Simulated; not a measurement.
# Sb4Se4I4, a composed functional: a self-consistent calculation at fixed positions

Program: an electronic-structure code (development build), plane waves with its own PAW datasets. The cell is a slab in vacuum. It was generated, and needn't be a real material.

## Input

Lengths are in Å, energies in eV and positions fractional. Keys for the starting density, mixing and convergence are left out.

```yaml
crystal:
  lattice:
    - [11.143703, 0.0, 0.0]
    - [-0.527067, -8.670045, 0.0]
    - [0.0, 0.0, 20.76435454]
  atoms:
    - { symbol: Sb, position: [0.910069, 0.141123, 0.41388251] }
    - { symbol: Sb, position: [0.359744, 0.392904, 0.40935537] }
    - { symbol: Sb, position: [0.684749, 0.639522, 0.46243743] }
    - { symbol: Sb, position: [0.143279, 0.907609, 0.46221569] }
    - { symbol: Se, position: [0.049022, 0.882446, 0.59064463] }
    - { symbol: Se, position: [0.574891, 0.653566, 0.57185269] }
    - { symbol: Se, position: [0.585774, 0.296215, 0.46426423] }
    - { symbol: Se, position: [0.109868, 0.229732, 0.47015811] }
    - { symbol: I, position: [0.262506, 0.525012, 0.54136689] }
    - { symbol: I, position: [0.769179, 0.015458, 0.53563398] }
    - { symbol: I, position: [0.389844, 0.052204, 0.51298249] }
    - { symbol: I, position: [0.919699, 0.50344, 0.52225299] }
kpoints:
  mp_grid: { grid: [2, 2, 1], shift: [0.0, 0.0, 0.0] }
magnetization:
  spin_polarized: false
scf:
  occupations: { method: fermi_dirac }
  lower_state_search: "off"
hamiltonian:
  pseudopotentials: { kind: paw }
  xc:
    exchange: { pbe: { weight: 1.0, kappa: 0.808, mu: 0.1651 } }
    correlation: pbe
efield:
  axis: 3
  dipole_correction: true
  amplitude: 0.015
basis:
  ecutwfc: 420
```

## Result

- Free energy: -77352.4826 eV per cell, -6446.0402 eV per atom (its zero depends on the PAW datasets)
- Energy extrapolated to zero smearing: -77352.2324 eV per cell
- Valence electrons: 192
- k-points at the start of the run: 4
- Spin: not polarised

Electrons near each atom are the smooth valence density's integral over a sphere (radii in Å: Sb 1.40, Se 1.40, I 1.40). The spheres may overlap, only waves up to 11 Å⁻¹ are summed, and the values aren't ionic charges.

| Atom | Electrons |
|---|---|
| Sb 1 | 12.86 |
| Sb 2 | 12.73 |
| Sb 3 | 12.81 |
| Sb 4 | 12.77 |
| Se 5 | 14.60 |
| Se 6 | 14.72 |
| Se 7 | 14.64 |
| Se 8 | 14.81 |
| I 9 | 14.94 |
| I 10 | 14.93 |
| I 11 | 14.98 |
| I 12 | 14.96 |

Long-wave Fourier components of the smooth valence density, as its integral over the cell times exp(-iG·r), in electrons:

| h k l | d, Å | Re | Im |
|---|---|---|---|
| 0 0 1 | 20.764 | -178 | -1.59 |
| 1 0 0 | 11.123 | 8.10 | -3.56 |
| 0 0 2 | 10.382 | 142 | 2.19 |
| 1 0 1 | 9.805 | -8.47 | 4.52 |
| 1 0 -1 | 9.805 | -4.94 | 1.16 |
| 0 1 0 | 8.670 | 0.08 | -11.9 |
| 0 1 1 | 8.001 | -22.4 | 13.6 |
| 0 1 -1 | 8.001 | 22.7 | 9.62 |
| 1 0 2 | 7.590 | 6.20 | -3.28 |
| 1 0 -2 | 7.590 | 0.14 | 1.10 |
| 1 -1 0 | 7.049 | 33.9 | -1.38 |
| 0 0 3 | 6.921 | -94.0 | -1.54 |
| 1 -1 1 | 6.675 | -26.9 | -2.68 |
| 1 -1 -1 | 6.675 | -30.2 | 7.58 |

This state isn't known to be the ground state.
